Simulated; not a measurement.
# Cd2, r2SCAN: a self-consistent calculation at fixed positions

Program: an electronic-structure code (development build), plane waves with its own PAW datasets. The cell is a known structure type with other elements put in, at an estimated volume. It was generated, and needn't be a real material.

## Input

Lengths are in Å, energies in eV and positions fractional. Keys for the starting density, mixing and convergence are left out.

```yaml
crystal:
  lattice:
    - [3.287135, 0.0, 0.0]
    - [-1.643568, 2.846747, 0.0]
    - [0.0, 0.0, 5.15398]
  atoms:
    - { symbol: Cd, position: [0.33333, 0.66667, 0.25] }
    - { symbol: Cd, position: [0.66666, 0.33333, 0.75] }
kpoints:
  mp_grid: { grid: [6, 6, 4], shift: [0.0, 0.0, 0.5] }
magnetization:
  spin_polarized: false
scf:
  occupations: { method: methfessel_paxton, width: 0.2586 }
  lower_state_search: "off"
hamiltonian:
  pseudopotentials: { kind: paw }
  xc: r2scan
basis:
  ecutwfc: 500
```

## Result

- Free energy: -16536.1970 eV per cell, -8268.0985 eV per atom (its zero depends on the PAW datasets)
- Energy extrapolated to zero smearing: -16536.1945 eV per cell
- Valence electrons: 40
- k-points at the start of the run: 14
- Spin: not polarised

Electrons near each atom are the smooth valence density's integral over a sphere (radii in Å: Cd 1.40). The spheres may overlap, only waves up to 11 Å⁻¹ are summed, and the values aren't ionic charges.

| Atom | Electrons |
|---|---|
| Cd 1 | 18.65 |
| Cd 2 | 18.65 |

Long-wave Fourier components of the smooth valence density, as its integral over the cell times exp(-iG·r), in electrons:

| h k l | d, Å | Re | Im |
|---|---|---|---|
| 1 0 0 | 2.847 | -13.0 | 0.00 |
| 1 -1 0 | 2.847 | -13.0 | 0.00 |
| 0 1 0 | 2.847 | -13.0 | 0.00 |
| 0 0 2 | 2.577 | -23.9 | 0.00 |
| 1 0 1 | 2.492 | -20.2 | 0.00 |
| 1 0 -1 | 2.492 | 20.2 | 0.00 |
| 1 -1 1 | 2.492 | 20.2 | 0.00 |
| 1 -1 -1 | 2.492 | -20.2 | 0.00 |
| 0 1 1 | 2.492 | 20.2 | 0.00 |
| 0 1 -1 | 2.492 | -20.2 | 0.00 |
| 1 0 2 | 1.911 | 8.75 | 0.00 |
| 1 0 -2 | 1.911 | 8.75 | 0.00 |
| 1 -1 2 | 1.911 | 8.75 | 0.00 |
| 1 -1 -2 | 1.911 | 8.75 | 0.00 |

This state isn't known to be the ground state.
